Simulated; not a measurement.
# F14I2, r2SCAN: a self-consistent calculation at fixed positions

Program: an electronic-structure code (development build), plane waves with its own PAW datasets. The cell is strained, with displaced atoms. It was generated, and needn't be a real material.

## Input

Lengths are in Å, energies in eV and positions fractional. Keys for the starting density, mixing and convergence are left out.

```yaml
crystal:
  lattice:
    - [-8.469736, -0.014611, -0.019287]
    - [-0.000639, -4.312549, 2.986]
    - [0.014189, 4.297345, 2.964036]
  atoms:
    - { symbol: F, position: [0.935038, 0.152826, 0.327604] }
    - { symbol: F, position: [0.075323, 0.322664, 0.140865] }
    - { symbol: F, position: [0.574736, 0.686935, 0.83775] }
    - { symbol: F, position: [0.43221, 0.82391, 0.631498] }
    - { symbol: I, position: [0.99356, 0.016033, 0.030305] }
    - { symbol: I, position: [0.494628, 0.522393, 0.477622] }
    - { symbol: F, position: [0.168272, 0.921616, 0.178171] }
    - { symbol: F, position: [0.830342, 0.182674, 0.901701] }
    - { symbol: F, position: [0.335718, 0.402015, 0.642133] }
    - { symbol: F, position: [0.663232, 0.657851, 0.418906] }
    - { symbol: F, position: [0.000446, 0.304011, 0.308273] }
    - { symbol: F, position: [0.489275, 0.793696, 0.793913] }
    - { symbol: F, position: [0.869459, 0.935055, 0.237824] }
    - { symbol: F, position: [0.118773, 0.225039, 0.917505] }
    - { symbol: F, position: [0.619833, 0.434352, 0.753292] }
    - { symbol: F, position: [0.374661, 0.75489, 0.435699] }
kpoints:
  mp_grid: { grid: [2, 4, 4], shift: [0.0, 0.0, 0.0] }
magnetization:
  spin_polarized: false
scf:
  occupations: { method: fermi_dirac }
  lower_state_search: "off"
hamiltonian:
  pseudopotentials: { kind: paw }
  xc: r2scan
basis:
  ecutwfc: 500
```

## Result

- Free energy: -26214.3787 eV per cell, -1638.3987 eV per atom (its zero depends on the PAW datasets)
- Energy extrapolated to zero smearing: -26214.3353 eV per cell
- Valence electrons: 132
- k-points at the start of the run: 20
- Spin: not polarised

Electrons near each atom are the smooth valence density's integral over a sphere (radii in Å: F 0.96, I 1.40). The spheres may overlap, only waves up to 11 Å⁻¹ are summed, and the values aren't ionic charges.

| Atom | Electrons |
|---|---|
| F 1 | 9.86 |
| F 2 | 9.20 |
| F 3 | 9.23 |
| F 4 | 10.28 |
| I 5 | 20.71 |
| I 6 | 19.70 |
| F 7 | 6.86 |
| F 8 | 6.81 |
| F 9 | 6.87 |
| F 10 | 6.99 |
| F 11 | 10.02 |
| F 12 | 10.50 |
| F 13 | 7.77 |
| F 14 | 7.78 |
| F 15 | 7.31 |
| F 16 | 8.35 |

Long-wave Fourier components of the smooth valence density, as its integral over the cell times exp(-iG·r), in electrons:

| h k l | d, Å | Re | Im |
|---|---|---|---|
| 1 0 0 | 8.470 | -0.56 | -0.15 |
| 0 1 0 | 4.907 | 1.16 | -0.11 |
| 0 0 1 | 4.883 | -1.59 | -3.84 |
| 0 1 -1 | 4.305 | 37.3 | -2.51 |
| 1 -1 0 | 4.249 | 38.7 | 39.8 |
| 1 1 0 | 4.242 | 38.2 | -40.5 |
| 1 0 -1 | 4.241 | 39.9 | 38.4 |
| 2 0 0 | 4.235 | 39.8 | 1.62 |
| 1 0 1 | 4.220 | 38.0 | -33.0 |
| 1 1 -1 | 3.843 | -3.71 | 4.35 |
| 1 -1 1 | 3.832 | 3.29 | -5.43 |
| 2 -1 0 | 3.209 | 2.52 | 13.2 |
| 2 0 -1 | 3.208 | -3.42 | -13.0 |
| 2 1 0 | 3.203 | -2.97 | 14.6 |

This state isn't known to be the ground state.
